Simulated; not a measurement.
# PdTe, PBE: a self-consistent calculation at fixed positions

Program: an electronic-structure code (development build), plane waves with its own PAW datasets. The cell is a known structure type with other elements put in, at an estimated volume. It was generated, and needn't be a real material.

## Input

Lengths are in Å, energies in eV and positions fractional. Keys for the starting density, mixing and convergence are left out.

```yaml
crystal:
  lattice:
    - [0.0, 2.88, 2.88]
    - [2.88, 0.0, 2.88]
    - [2.88, 2.88, 0.0]
  atoms:
    - { symbol: Pd, position: [0.0, 0.0, 0.0] }
    - { symbol: Te, position: [0.25, 0.25, 0.25] }
kpoints:
  mp_grid: { grid: [5, 5, 5], shift: [0.0, 0.0, 0.0] }
magnetization:
  spin_polarized: false
scf:
  occupations: { method: fermi_dirac }
  lower_state_search: "off"
hamiltonian:
  pseudopotentials: { kind: paw }
  xc: pbe
basis:
  ecutwfc: 420
```

## Result

- Free energy: -13952.8214 eV per cell, -6976.4107 eV per atom (its zero depends on the PAW datasets)
- Energy extrapolated to zero smearing: -13952.7892 eV per cell
- Valence electrons: 34
- k-points at the start of the run: 10
- Spin: not polarised

Electrons near each atom are the smooth valence density's integral over a sphere (radii in Å: Pd 1.40, Te 1.40). The spheres may overlap, only waves up to 11 Å⁻¹ are summed, and the values aren't ionic charges.

| Atom | Electrons |
|---|---|
| Pd 1 | 17.64 |
| Te 2 | 14.36 |

Long-wave Fourier components of the smooth valence density, as its integral over the cell times exp(-iG·r), in electrons:

| h k l | d, Å | Re | Im |
|---|---|---|---|
| 0 1 0 | 3.325 | 12.5 | -10.1 |
| 1 0 0 | 3.325 | 12.5 | -10.1 |
| 1 1 1 | 3.325 | 12.5 | 10.1 |
| 0 0 1 | 3.325 | 12.5 | -10.1 |
| 0 1 1 | 2.880 | 2.22 | 0.00 |
| 1 0 1 | 2.880 | 2.22 | 0.00 |
| 1 1 0 | 2.880 | 2.22 | 0.00 |
| 1 1 2 | 2.037 | 13.7 | 0.00 |
| 1 2 1 | 2.037 | 13.7 | 0.00 |
| 1 -1 0 | 2.037 | 13.7 | 0.00 |
| 2 1 1 | 2.037 | 13.7 | 0.00 |
| 0 1 -1 | 2.037 | 13.7 | 0.00 |
| 1 0 -1 | 2.037 | 13.7 | 0.00 |
| 0 1 2 | 1.737 | 5.79 | 4.86 |

This state isn't known to be the ground state.
